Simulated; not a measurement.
# Ir2, a composed functional: a self-consistent calculation at fixed positions

Program: an electronic-structure code (development build), plane waves with its own PAW datasets. The cell is a known structure type with other elements put in, at an estimated volume. It was generated, and needn't be a real material.

## Input

Lengths are in Å, energies in eV and positions fractional. Keys for the starting density, mixing and convergence are left out.

```yaml
crystal:
  lattice:
    - [0.0, 2.68068163, 2.68068163]
    - [2.68068163, 0.0, 2.68068163]
    - [2.68068163, 2.68068163, 0.0]
  atoms:
    - { symbol: Ir, position: [0.0, 0.0, 0.0], spin: 1.0 }
    - { symbol: Ir, position: [0.25, 0.25, 0.25], spin: 1.0 }
kpoints:
  mp_grid: { grid: [4, 4, 4], shift: [0, 0, 0] }
magnetization:
  spin_polarized: true
scf:
  occupations: { method: fermi_dirac, width: 0.0541 }
hamiltonian:
  pseudopotentials: { kind: paw }
  xc: { preset: r2scan0, exx: 0.231 }
basis:
  ecutwfc: 500
```

## Result

The hybrid ran on the mesh above. Its free energy and density were then corrected to a 6×6×6 mesh, by adding the change that an r2SCAN run showed between the two meshes.

- Free energy: -23887.6295 eV per cell, -11943.8147 eV per atom (its zero depends on the PAW datasets)
- Valence electrons: 34
- k-points at the start of the run: 8
- Spin: collinear
- Total spin moment of the cell: about 0.3 μB

Electrons near each atom are the smooth valence density's integral over a sphere (radii in Å: Ir 1.40). The spheres may overlap, only waves up to 11 Å⁻¹ are summed, and the values aren't ionic charges. The spin moments are the program's own, from other spheres that don't overlap.

| Atom | Electrons | Spin moment, μB |
|---|---|---|
| Ir 1 | 16.59 | 0.08 |
| Ir 2 | 16.59 | 0.08 |

Long-wave Fourier components of the smooth valence density, as its integral over the cell times exp(-iG·r), in electrons:

| h k l | d, Å | Re | Im |
|---|---|---|---|
| 0 0 1 | 3.095 | 10.2 | -10.2 |
| 0 1 0 | 3.095 | 10.2 | -10.2 |
| 1 0 0 | 3.095 | 10.2 | -10.2 |
| 1 1 1 | 3.095 | 10.2 | 10.2 |
| 1 2 1 | 1.895 | 10.2 | 0.00 |
| 2 1 1 | 1.895 | 10.2 | 0.00 |
| 0 1 -1 | 1.895 | 10.2 | 0.00 |
| 1 0 -1 | 1.895 | 10.2 | 0.00 |
| 1 1 2 | 1.895 | 10.2 | 0.00 |
| 1 -1 0 | 1.895 | 10.2 | 0.00 |
| 0 1 2 | 1.617 | 3.50 | 3.50 |
| 0 2 1 | 1.617 | 3.50 | 3.50 |
| 1 0 2 | 1.617 | 3.50 | 3.50 |
| 1 2 2 | 1.617 | 3.50 | -3.50 |

A later search on this cell and these settings reached a lower state, so the state above isn't the ground state.
